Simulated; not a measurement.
# O2Re2Br6, r2SCAN: a self-consistent calculation at fixed positions

Program: an electronic-structure code (development build), plane waves with its own PAW datasets. The cell is a known structure type with other elements put in, then strained and with its atoms displaced. It was generated, and needn't be a real material.

## Input

Lengths are in Å, energies in eV and positions fractional. Keys for the starting density, mixing and convergence are left out.

```yaml
crystal:
  lattice:
    - [0.008244, 3.770731, -0.003622]
    - [8.178648, -1.867358, 0.044959]
    - [3.582809, 0.015979, -8.319837]
  atoms:
    - { symbol: O, position: [0.698813, 0.450262, 0.594805] }
    - { symbol: O, position: [0.303193, 0.51532, 0.416969] }
    - { symbol: Re, position: [0.138929, 0.398583, 0.680191] }
    - { symbol: Re, position: [0.868736, 0.607158, 0.29938] }
    - { symbol: Br, position: [0.363041, 0.656266, 0.732972] }
    - { symbol: Br, position: [0.733642, 0.340638, 0.241367] }
    - { symbol: Br, position: [0.599118, 0.255613, 0.922878] }
    - { symbol: Br, position: [0.312915, 0.742583, 0.051467] }
    - { symbol: Br, position: [0.995515, 0.10524, 0.63814] }
    - { symbol: Br, position: [0.911539, 0.902299, 0.351844] }
kpoints:
  mp_grid: { grid: [5, 3, 2], shift: [0.0, 0.0, 0.5] }
magnetization:
  spin_polarized: false
scf:
  occupations: { method: fermi_dirac, width: 0.0425 }
  lower_state_search: "off"
hamiltonian:
  pseudopotentials: { kind: paw }
  xc: r2scan
basis:
  ecutwfc: 500
```

## Result

- Free energy: -39653.9164 eV per cell, -3965.3916 eV per atom (its zero depends on the PAW datasets)
- Energy extrapolated to zero smearing: -39653.8824 eV per cell
- Valence electrons: 84
- k-points at the start of the run: 15
- Spin: not polarised

Electrons near each atom are the smooth valence density's integral over a sphere (radii in Å: O 0.95, Re 1.40, Br 1.40). The spheres may overlap, only waves up to 11 Å⁻¹ are summed, and the values aren't ionic charges.

| Atom | Electrons |
|---|---|
| O 1 | 5.68 |
| O 2 | 5.58 |
| Re 3 | 13.57 |
| Re 4 | 13.25 |
| Br 5 | 6.13 |
| Br 6 | 6.07 |
| Br 7 | 6.01 |
| Br 8 | 6.04 |
| Br 9 | 6.02 |
| Br 10 | 5.98 |

Long-wave Fourier components of the smooth valence density, as its integral over the cell times exp(-iG·r), in electrons:

| h k l | d, Å | Re | Im |
|---|---|---|---|
| 0 0 1 | 8.339 | -16.4 | 0.34 |
| 0 1 0 | 7.533 | -29.5 | -1.14 |
| 0 1 1 | 7.149 | 27.1 | 1.30 |
| 0 1 -1 | 4.743 | -4.08 | 1.86 |
| 0 1 2 | 4.460 | 1.91 | 1.91 |
| 0 0 2 | 4.169 | -15.4 | -2.84 |
| 0 2 1 | 4.082 | -25.2 | -2.34 |
| 0 2 0 | 3.766 | 5.32 | 1.48 |
| 1 0 0 | 3.661 | 9.31 | 1.38 |
| 1 -1 0 | 3.655 | -2.98 | 1.75 |
| 0 2 2 | 3.575 | 5.55 | 1.29 |
| 1 0 1 | 3.478 | 4.11 | -4.09 |
| 1 -1 -1 | 3.468 | 8.48 | -4.96 |
| 1 -1 1 | 3.239 | -24.9 | -3.17 |

This state isn't known to be the ground state.
